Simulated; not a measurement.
# BrK2S2O8, PBEsol: a self-consistent calculation at fixed positions

Program: an electronic-structure code (development build), plane waves with its own PAW datasets. The cell is a known structure type with other elements put in, then strained and with its atoms displaced. It was generated, and needn't be a real material.

## Input

Lengths are in Å, energies in eV and positions fractional. Keys for the starting density, mixing and convergence are left out.

```yaml
crystal:
  lattice:
    - [1.839453, -5.072321, -0.16814]
    - [0.051836, 2.787002, -4.42764]
    - [5.573062, 5.228364, 0.182532]
  atoms:
    - { symbol: Br, position: [0.011834, 0.004975, 0.003565] }
    - { symbol: K, position: [0.20692, 0.790966, 0.617097] }
    - { symbol: K, position: [0.793156, 0.208842, 0.371034] }
    - { symbol: S, position: [0.414631, 0.601408, 0.221405] }
    - { symbol: S, position: [0.58892, 0.395318, 0.795513] }
    - { symbol: O, position: [0.343484, 0.670582, 0.000722] }
    - { symbol: O, position: [0.656586, 0.339466, 0.992425] }
    - { symbol: O, position: [0.287708, 0.245061, 0.314737] }
    - { symbol: O, position: [0.749365, 0.717347, 0.310586] }
    - { symbol: O, position: [0.290595, 0.707978, 0.315697] }
    - { symbol: O, position: [0.725582, 0.759154, 0.690542] }
    - { symbol: O, position: [0.726511, 0.289721, 0.68909] }
    - { symbol: O, position: [0.263269, 0.284546, 0.698604] }
kpoints:
  mp_grid: { grid: [4, 4, 3], shift: [0.0, 0.0, 0.5] }
magnetization:
  spin_polarized: false
scf:
  occupations: { method: fermi_dirac }
  lower_state_search: "off"
hamiltonian:
  pseudopotentials: { kind: paw }
  xc: pbesol
basis:
  ecutwfc: 420
```

## Result

- Free energy: -12019.4071 eV per cell, -924.5698 eV per atom (its zero depends on the PAW datasets)
- Energy extrapolated to zero smearing: -12019.3157 eV per cell
- Valence electrons: 85
- k-points at the start of the run: 26
- Spin: not polarised

Electrons near each atom are the smooth valence density's integral over a sphere (radii in Å: Br 1.40, K 1.40, S 1.32, O 0.95). The spheres may overlap, only waves up to 11 Å⁻¹ are summed, and the values aren't ionic charges.

| Atom | Electrons |
|---|---|
| Br 1 | 5.62 |
| K 2 | 7.92 |
| K 3 | 7.92 |
| S 4 | 8.83 |
| S 5 | 9.19 |
| O 6 | 5.79 |
| O 7 | 6.06 |
| O 8 | 5.64 |
| O 9 | 5.79 |
| O 10 | 5.81 |
| O 11 | 5.57 |
| O 12 | 5.62 |
| O 13 | 5.83 |

Long-wave Fourier components of the smooth valence density, as its integral over the cell times exp(-iG·r), in electrons:

| h k l | d, Å | Re | Im |
|---|---|---|---|
| 0 0 1 | 6.874 | -4.43 | -0.17 |
| 1 0 0 | 4.575 | -8.79 | -0.08 |
| 0 1 0 | 4.519 | -7.80 | 0.00 |
| 1 -1 -1 | 4.483 | -7.07 | -0.37 |
| 1 0 -1 | 4.417 | 0.52 | -0.16 |
| 0 1 1 | 4.189 | 1.79 | -0.85 |
| 1 -1 0 | 4.103 | 2.12 | -0.42 |
| 1 -1 -2 | 3.483 | -7.32 | -1.22 |
| 0 1 -1 | 3.465 | -7.38 | -0.56 |
| 0 0 2 | 3.437 | -12.3 | 1.68 |
| 1 0 1 | 3.398 | -7.11 | 0.39 |
| 1 0 -2 | 3.210 | 9.72 | 0.10 |
| 0 1 2 | 3.052 | 10.4 | 0.12 |
| 1 -1 1 | 2.996 | 10.4 | -0.35 |

This state isn't known to be the ground state.
